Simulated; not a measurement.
# P4Cu2Y2, PBE: a self-consistent calculation at fixed positions

Program: an electronic-structure code (development build), plane waves with its own PAW datasets. The cell is strained, with displaced atoms. It was generated, and needn't be a real material.

## Input

Lengths are in Å, energies in eV and positions fractional. Keys for the starting density, mixing and convergence are left out.

```yaml
crystal:
  lattice:
    - [2.739724, 2.625472, 0.030475]
    - [2.790781, -2.675983, 0.040894]
    - [-0.130782, 0.018888, -9.793023]
  atoms:
    - { symbol: P, position: [0.254649, 0.233596, 0.999695] }
    - { symbol: P, position: [0.750156, 0.774692, 0.996331] }
    - { symbol: Cu, position: [0.260243, 0.246984, 0.501138] }
    - { symbol: Cu, position: [0.723165, 0.770078, 0.508486] }
    - { symbol: "Y", position: [0.247643, 0.736735, 0.764407] }
    - { symbol: "Y", position: [0.750712, 0.251962, 0.228748] }
    - { symbol: P, position: [0.266573, 0.742018, 0.341554] }
    - { symbol: P, position: [0.733481, 0.241652, 0.653502] }
kpoints:
  mp_grid: { grid: [5, 5, 2], shift: [0.5, 0.0, 0.5] }
magnetization:
  spin_polarized: false
scf:
  occupations: { method: fermi_dirac }
  lower_state_search: "off"
hamiltonian:
  pseudopotentials: { kind: paw }
  xc: pbe
total_charge: 1
basis:
  ecutwfc: 420
```

## Result

- Free energy: -23988.1852 eV per cell, -2998.5231 eV per atom (its zero depends on the PAW datasets)
- Energy extrapolated to zero smearing: -23988.1263 eV per cell
- Valence electrons: 79
- k-points at the start of the run: 25
- Spin: not polarised

Electrons near each atom are the smooth valence density's integral over a sphere (radii in Å: P 1.39, Cu 1.40, Y 1.40). The spheres may overlap, only waves up to 11 Å⁻¹ are summed, and the values aren't ionic charges.

| Atom | Electrons |
|---|---|
| P 1 | 4.27 |
| P 2 | 4.28 |
| Cu 3 | 18.68 |
| Cu 4 | 18.72 |
| Y 5 | 8.82 |
| Y 6 | 8.80 |
| P 7 | 4.54 |
| P 8 | 4.65 |

Long-wave Fourier components of the smooth valence density, as its integral over the cell times exp(-iG·r), in electrons:

| h k l | d, Å | Re | Im |
|---|---|---|---|
| 0 0 1 | 9.790 | -30.6 | 1.20 |
| 0 0 2 | 4.895 | 22.5 | -2.64 |
| 0 1 0 | 3.862 | 2.37 | -0.16 |
| 1 0 0 | 3.791 | -4.23 | -0.20 |
| 0 1 -1 | 3.619 | 7.43 | 0.03 |
| 0 1 1 | 3.567 | -10.7 | -0.20 |
| 1 0 -1 | 3.554 | -3.68 | 0.50 |
| 1 0 1 | 3.517 | 11.3 | 0.34 |
| 0 0 3 | 3.264 | -25.7 | 2.84 |
| 0 1 -2 | 3.063 | 7.65 | 0.03 |
| 1 0 -2 | 3.020 | -10.3 | -0.35 |
| 0 1 2 | 3.002 | -1.26 | -0.82 |
| 1 0 2 | 2.975 | 3.34 | 0.23 |
| 1 1 0 | 2.764 | -18.5 | 0.71 |

This state isn't known to be the ground state.
